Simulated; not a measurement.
# Lu3InN, HSE06: a self-consistent calculation at fixed positions

Program: an electronic-structure code (development build), plane waves with its own PAW datasets. The cell is a crystal's, with a point defect. It was generated, and needn't be a real material.

## Input

Lengths are in Å, energies in eV and positions fractional. Keys for the starting density, mixing and convergence are left out.

```yaml
crystal:
  lattice:
    - [4.788464, -0.002149, 0.008082]
    - [-0.002149, 4.769239, -0.008362]
    - [0.008082, -0.008362, 4.816955]
  atoms:
    - { symbol: Lu, position: [0.009222, 0.005293, 0.038377] }
    - { symbol: Lu, position: [0.492184, 0.461309, 0.036949] }
    - { symbol: In, position: [0.998553, 0.499811, 0.503874] }
    - { symbol: Lu, position: [0.487669, 0.949648, 0.484364] }
    - { symbol: "N", position: [0.506806, 0.494404, 0.511004] }
kpoints:
  mp_grid: { grid: [2, 2, 2], shift: [0, 0, 0] }
magnetization:
  spin_polarized: false
scf:
  occupations: { method: fermi_dirac, width: 0.0875 }
hamiltonian:
  pseudopotentials: { kind: paw }
  xc: hse06
basis:
  ecutwfc: 420
```

## Result

The hybrid ran on the mesh above. Its free energy and density were then corrected to a 4×4×4 mesh, by adding the change that a PBE run showed between the two meshes.

- Free energy: -50183.2232 eV per cell, -10036.6446 eV per atom (its zero depends on the PAW datasets)
- Valence electrons: 93
- k-points at the start of the run: 8
- Spin: not polarised

Electrons near each atom are the smooth valence density's integral over a sphere (radii in Å: Lu 1.40, In 1.40, N 1.02). The spheres may overlap, only waves up to 11 Å⁻¹ are summed, and the values aren't ionic charges.

| Atom | Electrons |
|---|---|
| Lu 1 | 22.84 |
| Lu 2 | 22.93 |
| In 3 | 11.52 |
| Lu 4 | 23.00 |
| N 5 | 4.84 |

Long-wave Fourier components of the smooth valence density, as its integral over the cell times exp(-iG·r), in electrons:

| h k l | d, Å | Re | Im |
|---|---|---|---|
| 0 0 1 | 4.817 | 5.33 | -11.5 |
| 1 0 0 | 4.788 | -15.1 | -3.64 |
| 0 1 0 | 4.769 | 5.97 | 0.64 |
| 1 0 1 | 3.402 | 12.8 | 0.87 |
| 0 1 -1 | 3.395 | -4.15 | -7.98 |
| 1 0 -1 | 3.390 | 14.1 | -2.33 |
| 0 1 1 | 3.383 | -5.34 | -12.9 |
| 1 -1 0 | 3.381 | 13.8 | 0.02 |
| 1 1 0 | 3.378 | 14.1 | -3.57 |
| 1 -1 1 | 2.773 | 50.5 | -13.0 |
| 1 1 -1 | 2.766 | 49.5 | 15.4 |
| 1 1 1 | 2.765 | 49.7 | 3.56 |
| 1 -1 -1 | 2.761 | 51.2 | -1.04 |
| 0 0 2 | 2.409 | 49.8 | -11.3 |

This state isn't known to be the ground state.
